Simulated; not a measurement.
# K2TiF6, PBE +U: a self-consistent calculation at fixed positions

Program: an electronic-structure code (development build), plane waves with its own PAW datasets. The cell matches entry 2010891 of the Crystallography Open Database, at 1.026 times its volume per atom.

## Input

Lengths are in Å, energies in eV and positions fractional. Keys for the starting density, mixing and convergence are left out.

```yaml
crystal:
  lattice:
    - [2.891894, 5.008904, 0.0]
    - [-2.891894, 5.008904, 0.0]
    - [0.0, 0.0, 4.702844]
  atoms:
    - { symbol: K, position: [0.33333, 0.33334, 0.69254] }
    - { symbol: K, position: [0.66667, 0.66666, 0.30746] }
    - { symbol: Ti, position: [0.0, 0.0, 0.0] }
    - { symbol: F, position: [0.15549, 0.1555, 0.22237] }
    - { symbol: F, position: [0.68901, 0.15549, 0.22237] }
    - { symbol: F, position: [0.1555, 0.68901, 0.22237] }
    - { symbol: F, position: [0.31099, 0.8445, 0.77763] }
    - { symbol: F, position: [0.8445, 0.84451, 0.77763] }
    - { symbol: F, position: [0.84451, 0.31099, 0.77763] }
kpoints:
  mp_grid: { grid: [4, 4, 4], shift: [0.0, 0.0, 0.0] }
magnetization:
  spin_polarized: false
scf:
  occupations: { method: gaussian, width: 0.2313 }
hamiltonian:
  pseudopotentials: { kind: paw }
  xc: pbe
  hubbard:
    projectors: atomic
    sites: [{ species: Ti, l: d, u_eff: 3.55 }]
    double_counting: amf
basis:
  ecutwfc: 420
```

## Result

- Free energy: -10438.2185 eV per cell, -1159.8021 eV per atom (its zero depends on the PAW datasets)
- Energy extrapolated to zero smearing: -10438.2185 eV per cell
- Valence electrons: 72
- k-points at the start of the run: 13
- Spin: not polarised

Electrons near each atom are the smooth valence density's integral over a sphere (radii in Å: K 1.40, Ti 1.40, F 0.96). The spheres may overlap, only waves up to 11 Å⁻¹ are summed, and the values aren't ionic charges.

| Atom | Electrons |
|---|---|
| K 1 | 7.81 |
| K 2 | 7.81 |
| Ti 3 | 12.42 |
| F 4 | 6.72 |
| F 5 | 6.72 |
| F 6 | 6.72 |
| F 7 | 6.72 |
| F 8 | 6.72 |
| F 9 | 6.72 |

Eigenvalues of the Hubbard occupation matrices (for one spin):

- Ti 3 3d: 0.28 0.29 0.29 0.45 0.45

Long-wave Fourier components of the smooth valence density, as its integral over the cell times exp(-iG·r), in electrons:

| h k l | d, Å | Re | Im |
|---|---|---|---|
| 0 1 0 | 5.009 | 12.1 | 0.00 |
| 1 0 0 | 5.009 | 12.1 | 0.00 |
| 1 1 0 | 5.009 | 12.1 | 0.00 |
| 0 0 1 | 4.703 | 11.0 | 0.00 |
| 0 1 1 | 3.429 | 11.9 | 0.00 |
| 0 1 -1 | 3.429 | 10.5 | 0.00 |
| 1 0 1 | 3.429 | 11.9 | 0.00 |
| 1 0 -1 | 3.429 | 10.5 | 0.00 |
| 1 1 1 | 3.429 | 10.5 | 0.00 |
| 1 1 -1 | 3.429 | 11.9 | 0.00 |
| 1 2 0 | 2.892 | 6.34 | 0.00 |
| 1 -1 0 | 2.892 | 6.34 | 0.00 |
| 2 1 0 | 2.892 | 6.34 | 0.00 |
| 0 2 0 | 2.505 | -12.5 | 0.00 |

This state isn't known to be the ground state.
